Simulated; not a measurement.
# SrO, LC-ωPBE: a self-consistent calculation at fixed positions

Program: an electronic-structure code (development build), plane waves with its own PAW datasets. The system is an isolated atom, molecule or cluster in a periodic box.

## Input

Lengths are in Å, energies in eV and positions fractional. Keys for the starting density, mixing and convergence are left out.

```yaml
crystal:
  lattice:
    - [9.731783, 0.0, 0.0]
    - [0.0, 8.162969, 0.0]
    - [0.0, 0.0, 8.373666]
  atoms:
    - { symbol: Sr, position: [0.395166524, 0.444794309, 0.468167194], spin: 0.5 }
    - { symbol: O, position: [0.604833476, 0.555205691, 0.531832806], spin: 0.5 }
kpoints:
  mp_grid: { grid: [1, 1, 1], shift: [0, 0, 0] }
magnetization:
  spin_polarized: true
scf:
  occupations: { method: fermi_dirac, width: 0.0561 }
hamiltonian:
  pseudopotentials: { kind: paw }
  xc: lc_wpbe
basis:
  ecutwfc: 420
total_charge: -1
```

## Result

- Free energy: -4111.9159 eV per cell, -2055.9579 eV per atom (its zero depends on the PAW datasets)
- Energy extrapolated to zero smearing: -4111.9159 eV per cell
- Valence electrons: 17
- k-points at the start of the run: 1
- Spin: collinear
- Total spin moment of the cell: about 1.0 μB

Electrons near each atom are the smooth valence density's integral over a sphere (radii in Å: Sr 1.40, O 0.95). The spheres may overlap, only waves up to 11 Å⁻¹ are summed, and the values aren't ionic charges. The spin moments are the program's own, from other spheres that don't overlap.

| Atom | Electrons | Spin moment, μB |
|---|---|---|
| Sr 1 | 7.98 | 0.00 |
| O 2 | 5.37 | 0.85 |

Long-wave Fourier components of the smooth valence density, as its integral over the cell times exp(-iG·r), in electrons:

| h k l | d, Å | Re | Im |
|---|---|---|---|
| 1 0 0 | 9.732 | -11.8 | -1.85 |
| 0 0 1 | 8.374 | -14.3 | -0.49 |
| 0 1 0 | 8.163 | -13.6 | -0.78 |
| 1 0 1 | 6.347 | 8.76 | 1.34 |
| 1 0 -1 | 6.347 | 12.2 | 0.78 |
| 1 1 0 | 6.254 | 7.09 | 1.42 |
| 1 -1 0 | 6.254 | 13.0 | 0.49 |
| 0 1 1 | 5.845 | 11.3 | 0.76 |
| 0 1 -1 | 5.845 | 13.1 | 0.22 |
| 1 1 1 | 5.011 | -4.39 | -1.09 |
| 1 1 -1 | 5.011 | -8.62 | -0.88 |
| 1 -1 1 | 5.011 | -11.0 | -0.56 |
| 1 -1 -1 | 5.011 | -12.5 | -0.11 |
| 2 0 0 | 4.866 | 2.96 | 1.15 |

This state isn't known to be the ground state.
